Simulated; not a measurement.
# Se4Ho2Rb2, PBE: a self-consistent calculation at fixed positions

Program: an electronic-structure code (development build), plane waves with its own PAW datasets. The cell is strained, with displaced atoms. It was generated, and needn't be a real material.

## Input

Lengths are in Å, energies in eV and positions fractional. Keys for the starting density, mixing and convergence are left out.

```yaml
crystal:
  lattice:
    - [6.106103, 3.628701, 0.060341]
    - [-2.015158, 3.593696, -0.038447]
    - [2.128377, 1.179667, 8.138269]
  atoms:
    - { symbol: Se, position: [0.272913, 0.50418, 0.698252] }
    - { symbol: Se, position: [0.768568, 0.001299, 0.703296] }
    - { symbol: Se, position: [0.23823, 0.002059, 0.296555] }
    - { symbol: Se, position: [0.739479, 0.498541, 0.29931] }
    - { symbol: Ho, position: [0.001159, 0.498087, 0.502457], spin: 4.0 }
    - { symbol: Ho, position: [0.507491, 0.003036, 0.496228], spin: -4.0 }
    - { symbol: Rb, position: [0.994211, 0.001502, 0.004042] }
    - { symbol: Rb, position: [0.500388, 0.500672, 0.002257] }
kpoints:
  mp_grid: { grid: [3, 5, 3], shift: [0.0, 0.5, 0.5] }
magnetization:
  spin_polarized: true
scf:
  occupations: { method: fermi_dirac }
hamiltonian:
  pseudopotentials: { kind: paw }
  xc: pbe
basis:
  ecutwfc: 420
```

## Result

- Free energy: -51062.7588 eV per cell, -6382.8448 eV per atom (its zero depends on the PAW datasets)
- Energy extrapolated to zero smearing: -51062.7322 eV per cell
- Valence electrons: 124
- k-points at the start of the run: 23
- Spin: collinear
- Total spin moment of the cell: about 0.0 μB

Electrons near each atom are the smooth valence density's integral over a sphere (radii in Å: Se 1.40, Ho 1.40, Rb 1.40). The spheres may overlap, only waves up to 11 Å⁻¹ are summed, and the values aren't ionic charges. The spin moments are the program's own, from other spheres that don't overlap.

| Atom | Electrons | Spin moment, μB |
|---|---|---|
| Se 1 | 15.09 | -0.01 |
| Se 2 | 15.10 | 0.01 |
| Se 3 | 15.09 | 0.01 |
| Se 4 | 15.12 | -0.01 |
| Ho 5 | 18.76 | 3.76 |
| Ho 6 | 18.77 | -3.76 |
| Rb 7 | 7.48 | 0.00 |
| Rb 8 | 7.48 | 0.00 |

Long-wave Fourier components of the smooth valence density, as its integral over the cell times exp(-iG·r), in electrons:

| h k l | d, Å | Re | Im |
|---|---|---|---|
| 0 0 1 | 8.116 | -41.3 | -0.54 |
| 1 0 0 | 6.785 | -0.27 | 1.08 |
| 1 0 1 | 6.179 | -0.10 | -0.11 |
| 1 0 -1 | 4.583 | 0.34 | -0.41 |
| 0 1 0 | 4.118 | 0.00 | -0.58 |
| 0 0 2 | 4.058 | 0.66 | -0.52 |
| 1 0 2 | 4.048 | -0.90 | -0.46 |
| 0 1 -1 | 3.700 | 1.06 | 1.04 |
| 0 1 1 | 3.645 | 0.10 | -0.13 |
| 1 1 0 | 3.567 | -14.4 | 0.80 |
| 2 0 1 | 3.521 | -14.5 | 1.35 |
| 1 -1 0 | 3.475 | -15.0 | 0.84 |
| 1 1 1 | 3.447 | -7.59 | 0.79 |
| 1 -1 1 | 3.407 | -7.46 | 0.23 |

This state isn't known to be the ground state. An open f shell has many self-consistent states, and a run often ends in a higher one.
